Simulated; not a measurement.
# Sr2B4Ir4, PBE: a self-consistent calculation at fixed positions

Program: an electronic-structure code (development build), plane waves with its own PAW datasets. The cell is strained, with displaced atoms. It was generated, and needn't be a real material.

## Input

Lengths are in Å, energies in eV and positions fractional. Keys for the starting density, mixing and convergence are left out.

```yaml
crystal:
  lattice:
    - [0.298236, 4.709945, 3.029521]
    - [-0.155986, -4.678414, 2.980323]
    - [5.254077, 0.2432, -2.878379]
  atoms:
    - { symbol: Sr, position: [0.999939, 0.972875, 0.991187] }
    - { symbol: Sr, position: [0.759093, 0.265722, 0.504049] }
    - { symbol: B, position: [0.345611, 0.678458, 0.995548] }
    - { symbol: B, position: [0.667195, 0.347279, 0.00887] }
    - { symbol: B, position: [0.431415, 0.566411, 0.482603] }
    - { symbol: B, position: [0.060443, 0.915563, 0.471041] }
    - { symbol: Ir, position: [0.354702, 0.35528, 0.717995] }
    - { symbol: Ir, position: [0.636095, 0.603798, 0.262379] }
    - { symbol: Ir, position: [0.381081, 0.88098, 0.759859] }
    - { symbol: Ir, position: [0.133149, 0.636625, 0.248326] }
kpoints:
  mp_grid: { grid: [4, 4, 4], shift: [0.0, 0.5, 0.5] }
magnetization:
  spin_polarized: false
scf:
  occupations: { method: fermi_dirac }
  lower_state_search: "off"
hamiltonian:
  pseudopotentials: { kind: paw }
  xc: pbe
basis:
  ecutwfc: 420
```

## Result

- Free energy: -55457.4941 eV per cell, -5545.7494 eV per atom (its zero depends on the PAW datasets)
- Energy extrapolated to zero smearing: -55457.4586 eV per cell
- Valence electrons: 100
- k-points at the start of the run: 32
- Spin: not polarised

Electrons near each atom are the smooth valence density's integral over a sphere (radii in Å: Sr 1.40, B 1.15, Ir 1.40). The spheres may overlap, only waves up to 11 Å⁻¹ are summed, and the values aren't ionic charges.

| Atom | Electrons |
|---|---|
| Sr 1 | 8.17 |
| Sr 2 | 8.18 |
| B 3 | 3.20 |
| B 4 | 3.43 |
| B 5 | 3.40 |
| B 6 | 3.36 |
| Ir 7 | 16.42 |
| Ir 8 | 16.76 |
| Ir 9 | 16.35 |
| Ir 10 | 16.44 |

Long-wave Fourier components of the smooth valence density, as its integral over the cell times exp(-iG·r), in electrons:

| h k l | d, Å | Re | Im |
|---|---|---|---|
| 0 0 1 | 5.302 | -2.87 | -0.40 |
| 1 0 0 | 4.746 | -13.0 | -14.5 |
| 1 -1 0 | 4.678 | 0.36 | -4.64 |
| 0 1 -1 | 4.573 | -11.3 | -12.9 |
| 0 1 0 | 4.528 | -13.9 | 13.2 |
| 1 0 -1 | 4.419 | -13.2 | 13.1 |
| 1 -1 1 | 3.689 | 0.26 | -0.65 |
| 1 -1 -1 | 3.351 | 5.62 | -0.43 |
| 1 0 1 | 3.033 | 18.8 | -16.4 |
| 1 1 -1 | 3.002 | -0.04 | 4.40 |
| 0 1 -2 | 2.911 | 20.2 | -17.9 |
| 0 1 1 | 2.876 | 19.8 | 20.9 |
| 1 0 -2 | 2.782 | 17.4 | 15.3 |
| 2 -1 0 | 2.759 | -3.22 | 6.47 |

This state isn't known to be the ground state.
